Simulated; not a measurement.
# Sr2Mn2Sb2Zn, LDA: a self-consistent calculation at fixed positions

Program: an electronic-structure code (development build), plane waves with its own PAW datasets. The cell is a crystal's, with a point defect. It was generated, and needn't be a real material.

## Input

Lengths are in Å, energies in eV and positions fractional. Keys for the starting density, mixing and convergence are left out.

```yaml
crystal:
  lattice:
    - [4.647181, 0.098474, 0.03234]
    - [-2.23831, 4.014196, -0.041329]
    - [0.059203, -0.053183, 8.477574]
  atoms:
    - { symbol: Sr, position: [0.010888, 0.006169, 0.007982] }
    - { symbol: Sr, position: [0.021795, 0.979481, 0.504247] }
    - { symbol: Mn, position: [0.316274, 0.67058, 0.748311] }
    - { symbol: Mn, position: [0.705614, 0.352053, 0.251211] }
    - { symbol: Sb, position: [0.347138, 0.645281, 0.245835] }
    - { symbol: Sb, position: [0.674629, 0.347951, 0.767365] }
    - { symbol: Zn, position: [0.6402, 0.337744, 0.010452] }
kpoints:
  mp_grid: { grid: [5, 5, 2], shift: [0.0, 0.5, 0.0] }
magnetization:
  spin_polarized: false
scf:
  occupations: { method: fermi_dirac }
  lower_state_search: "off"
hamiltonian:
  pseudopotentials: { kind: paw }
  xc: lda
basis:
  ecutwfc: 420
```

## Result

- Free energy: -30485.1151 eV per cell, -4355.0164 eV per atom (its zero depends on the PAW datasets)
- Energy extrapolated to zero smearing: -30484.8771 eV per cell
- Valence electrons: 92
- k-points at the start of the run: 26
- Spin: not polarised

Electrons near each atom are the smooth valence density's integral over a sphere (radii in Å: Sr 1.40, Mn 1.40, Sb 1.40, Zn 1.40). The spheres may overlap, only waves up to 11 Å⁻¹ are summed, and the values aren't ionic charges.

| Atom | Electrons |
|---|---|
| Sr 1 | 8.27 |
| Sr 2 | 8.06 |
| Mn 3 | 14.28 |
| Mn 4 | 14.74 |
| Sb 5 | 13.23 |
| Sb 6 | 13.62 |
| Zn 7 | 12.39 |

Long-wave Fourier components of the smooth valence density, as its integral over the cell times exp(-iG·r), in electrons:

| h k l | d, Å | Re | Im |
|---|---|---|---|
| 0 0 1 | 8.476 | 13.0 | -1.06 |
| 0 0 2 | 4.238 | -24.3 | -0.61 |
| 1 0 0 | 4.107 | -13.4 | 7.61 |
| 0 1 0 | 4.061 | -18.8 | -7.09 |
| 1 -1 0 | 3.960 | -14.0 | -10.2 |
| 1 0 1 | 3.705 | -1.76 | 8.47 |
| 1 0 -1 | 3.687 | -11.2 | 8.47 |
| 0 1 -1 | 3.680 | -1.99 | -11.7 |
| 0 1 1 | 3.644 | -9.06 | -7.68 |
| 1 -1 1 | 3.613 | -3.44 | -9.90 |
| 1 -1 -1 | 3.562 | -3.08 | -6.57 |
| 1 0 2 | 2.958 | 18.2 | 3.95 |
| 0 1 -2 | 2.951 | 24.9 | -6.46 |
| 1 0 -2 | 2.940 | 21.1 | 5.05 |

This state isn't known to be the ground state.
